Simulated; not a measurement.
# DyMg3, r2SCAN: a self-consistent calculation at fixed positions

Program: an electronic-structure code (development build), plane waves with its own PAW datasets. The cell matches entry 1524761 of the Crystallography Open Database, at 1.002 times its volume per atom.

## Input

Lengths are in Å, energies in eV and positions fractional. Keys for the starting density, mixing and convergence are left out.

```yaml
crystal:
  lattice:
    - [0.0, 3.636449, 3.636449]
    - [3.636449, 0.0, 3.636449]
    - [3.636449, 3.636449, 0.0]
  atoms:
    - { symbol: Dy, position: [0.0, 0.0, 0.0] }
    - { symbol: Mg, position: [0.25, 0.25, 0.25] }
    - { symbol: Mg, position: [0.75, 0.75, 0.75] }
    - { symbol: Mg, position: [0.5, 0.5, 0.5] }
kpoints:
  mp_grid: { grid: [4, 4, 4], shift: [0.0, 0.0, 0.0] }
magnetization:
  spin_polarized: false
scf:
  occupations: { method: fermi_dirac }
  lower_state_search: standard
hamiltonian:
  pseudopotentials: { kind: paw }
  xc: r2scan
basis:
  ecutwfc: 500
```

## Result

- Free energy: -16393.0060 eV per cell, -4098.2515 eV per atom (its zero depends on the PAW datasets)
- Energy extrapolated to zero smearing: -16392.8266 eV per cell
- Valence electrons: 50
- k-points at the start of the run: 36 (the crystal's symmetry wasn't imposed)
- Spin: not polarised

Electrons near each atom are the smooth valence density's integral over a sphere (radii in Å: Dy 1.40, Mg 1.40). The spheres may overlap, only waves up to 11 Å⁻¹ are summed, and the values aren't ionic charges.

| Atom | Electrons |
|---|---|
| Dy 1 | 17.86 |
| Mg 2 | 8.96 |
| Mg 3 | 8.96 |
| Mg 4 | 8.89 |

Long-wave Fourier components of the smooth valence density, as its integral over the cell times exp(-iG·r), in electrons:

| h k l | d, Å | Re | Im |
|---|---|---|---|
| 0 1 0 | 4.199 | 7.14 | 0.00 |
| 1 0 0 | 4.199 | 7.14 | 0.00 |
| 1 1 1 | 4.199 | 7.14 | 0.00 |
| 0 0 1 | 4.199 | 7.14 | 0.00 |
| 1 1 0 | 3.636 | 6.50 | 0.00 |
| 0 1 1 | 3.636 | 6.50 | 0.00 |
| 1 0 1 | 3.636 | 6.50 | 0.00 |
| 1 -1 0 | 2.571 | 30.9 | 0.00 |
| 1 2 1 | 2.571 | 30.9 | 0.00 |
| 2 1 1 | 2.571 | 30.9 | 0.00 |
| 0 1 -1 | 2.571 | 30.9 | 0.00 |
| 1 0 -1 | 2.571 | 30.9 | 0.00 |
| 1 1 2 | 2.571 | 30.9 | 0.00 |
| 1 2 0 | 2.193 | 3.65 | 0.00 |

This state isn't known to be the ground state.
